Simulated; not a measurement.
# O3SClBi2Dy, PBE: a self-consistent calculation at fixed positions

Program: an electronic-structure code (development build), plane waves with its own PAW datasets. The cell is a crystal's, with a point defect. It was generated, and needn't be a real material.

## Input

Lengths are in Å, energies in eV and positions fractional. Keys for the starting density, mixing and convergence are left out.

```yaml
crystal:
  lattice:
    - [3.949328, 0.017909, -0.040801]
    - [0.017909, 3.972373, -0.056633]
    - [-0.094114, -0.130632, 9.410322]
  atoms:
    - { symbol: O, position: [0.501104, 0.998103, 0.843841] }
    - { symbol: O, position: [0.986288, 0.499506, 0.842728] }
    - { symbol: S, position: [0.519466, 0.997574, 0.158331] }
    - { symbol: O, position: [0.006712, 0.502246, 0.159364] }
    - { symbol: Cl, position: [0.994813, 0.00265, 0.506041] }
    - { symbol: Bi, position: [0.511519, 0.500253, 0.72336] }
    - { symbol: Bi, position: [0.508662, 0.492562, 0.278335] }
    - { symbol: Dy, position: [0.99209, 0.988342, 0.013175], spin: 5.0 }
kpoints:
  mp_grid: { grid: [5, 5, 2], shift: [0.5, 0.5, 0.0] }
magnetization:
  spin_polarized: true
scf:
  occupations: { method: fermi_dirac }
hamiltonian:
  pseudopotentials: { kind: paw }
  xc: pbe
basis:
  ecutwfc: 420
```

## Result

- Free energy: -39084.6773 eV per cell, -4885.5847 eV per atom (its zero depends on the PAW datasets)
- Energy extrapolated to zero smearing: -39084.5843 eV per cell
- Valence electrons: 81
- k-points at the start of the run: 26
- Spin: collinear
- Total spin moment of the cell: about 5.0 μB

Electrons near each atom are the smooth valence density's integral over a sphere (radii in Å: O 0.95, S 1.32, Cl 1.28, Bi 1.40, Dy 1.40). The spheres may overlap, only waves up to 11 Å⁻¹ are summed, and the values aren't ionic charges. The spin moments are the program's own, from other spheres that don't overlap.

| Atom | Electrons | Spin moment, μB |
|---|---|---|
| O 1 | 5.62 | 0.03 |
| O 2 | 5.63 | 0.02 |
| S 3 | 6.09 | 0.01 |
| O 4 | 5.68 | 0.03 |
| Cl 5 | 6.16 | 0.00 |
| Bi 6 | 12.66 | 0.00 |
| Bi 7 | 13.03 | 0.00 |
| Dy 8 | 17.96 | 4.81 |

Long-wave Fourier components of the smooth valence density, as its integral over the cell times exp(-iG·r), in electrons:

| h k l | d, Å | Re | Im |
|---|---|---|---|
| 0 0 1 | 9.406 | 20.0 | -1.03 |
| 0 0 2 | 4.703 | -7.90 | -1.68 |
| 0 1 0 | 3.971 | -1.46 | 0.73 |
| 1 0 0 | 3.949 | 1.23 | 2.86 |
| 0 1 -1 | 3.696 | 12.6 | 1.11 |
| 1 0 -1 | 3.667 | 14.1 | 2.98 |
| 0 1 1 | 3.622 | 11.9 | 1.48 |
| 1 0 1 | 3.615 | 13.4 | -1.51 |
| 0 0 3 | 3.135 | 0.28 | -2.29 |
| 0 1 -2 | 3.077 | 31.8 | 2.10 |
| 1 0 -2 | 3.054 | 30.4 | 3.77 |
| 1 0 2 | 2.994 | 29.6 | -4.58 |
| 0 1 2 | 2.993 | 31.7 | 0.26 |
| 1 1 0 | 2.812 | 14.3 | 1.05 |

This state isn't known to be the ground state. An open f shell has many self-consistent states, and a run often ends in a higher one.
